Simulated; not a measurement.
# Ge3Dy, PBE: a self-consistent calculation at fixed positions

Program: an electronic-structure code (development build), plane waves with its own PAW datasets. The cell is a known structure type with other elements put in, at an estimated volume. It was generated, and needn't be a real material.

## Input

Lengths are in Å, energies in eV and positions fractional. Keys for the starting density, mixing and convergence are left out.

```yaml
crystal:
  lattice:
    - [4.29490372, 0.0, 0.0]
    - [0.0, 4.29490372, 0.0]
    - [0.0, 0.0, 4.29490372]
  atoms:
    - { symbol: Ge, position: [0.0, 0.5, 0.5] }
    - { symbol: Ge, position: [0.5, 0.0, 0.5] }
    - { symbol: Ge, position: [0.5, 0.5, 0.0] }
    - { symbol: Dy, position: [0.0, 0.0, 0.0], spin: 5, spin_axis: [1.0, 0.0, 0.0] }
kpoints:
  mp_grid: { grid: [4, 4, 4], shift: [0.5, 0.5, 0.5] }
magnetization:
  noncollinear: true
  spin_orbit: false
  spin_spiral: { q: [0.142857, 0.0, 0.0] }
scf:
  occupations: { method: fermi_dirac }
hamiltonian:
  pseudopotentials: { kind: paw }
  xc: pbe
basis:
  ecutwfc: 420
```

## Result

- Free energy: -23492.1130 eV per cell, -5873.0283 eV per atom (its zero depends on the PAW datasets)
- Energy extrapolated to zero smearing: -23492.0417 eV per cell
- Valence electrons: 62
- k-points at the start of the run: 6
- Spin: spinor wavefunctions

Electrons near each atom are the smooth valence density's integral over a sphere (radii in Å: Ge 1.40, Dy 1.40). The spheres may overlap, only waves up to 11 Å⁻¹ are summed, and the values aren't ionic charges. The spin moments are the program's own, under a smooth weight round each atom that overlaps its neighbours', so an atom can show some of a neighbour's spin and they needn't add up to the total. Each is in the spiral's frame at its atom.

| Atom | Electrons | Spin moment (x, y, z), μB |
|---|---|---|
| Ge 1 | 12.87 | -0.01, 0.00, 0.00 |
| Ge 2 | 12.86 | -0.01, 0.00, 0.00 |
| Ge 3 | 12.86 | -0.01, 0.00, 0.00 |
| Dy 4 | 17.97 | 4.48, 0.00, 0.00 |

Long-wave Fourier components of the smooth valence density, as the integral over the cell of the density times exp(-iG·r), in electrons:

| h k l | d, Å | Re | Im |
|---|---|---|---|
| 0 0 1 | 4.295 | 4.09 | 0.00 |
| 0 1 0 | 4.295 | 4.09 | 0.00 |
| 1 0 0 | 4.295 | 4.09 | 0.00 |
| 0 1 1 | 3.037 | 2.92 | 0.00 |
| 0 1 -1 | 3.037 | 2.92 | 0.00 |
| 1 0 1 | 3.037 | 2.91 | 0.00 |
| 1 0 -1 | 3.037 | 2.91 | 0.00 |
| 1 1 0 | 3.037 | 2.91 | 0.00 |
| 1 -1 0 | 3.037 | 2.91 | 0.00 |
| 1 1 1 | 2.480 | 36.4 | 0.00 |
| 1 1 -1 | 2.480 | 36.4 | 0.00 |
| 1 -1 1 | 2.480 | 36.4 | 0.00 |
| 1 -1 -1 | 2.480 | 36.4 | 0.00 |
| 0 0 2 | 2.147 | 32.4 | 0.00 |

A later search on this cell and these settings reached a state 3.5 meV per atom lower, so the state above isn't the ground state. An open f shell has many self-consistent states, and a run often ends in a higher one.
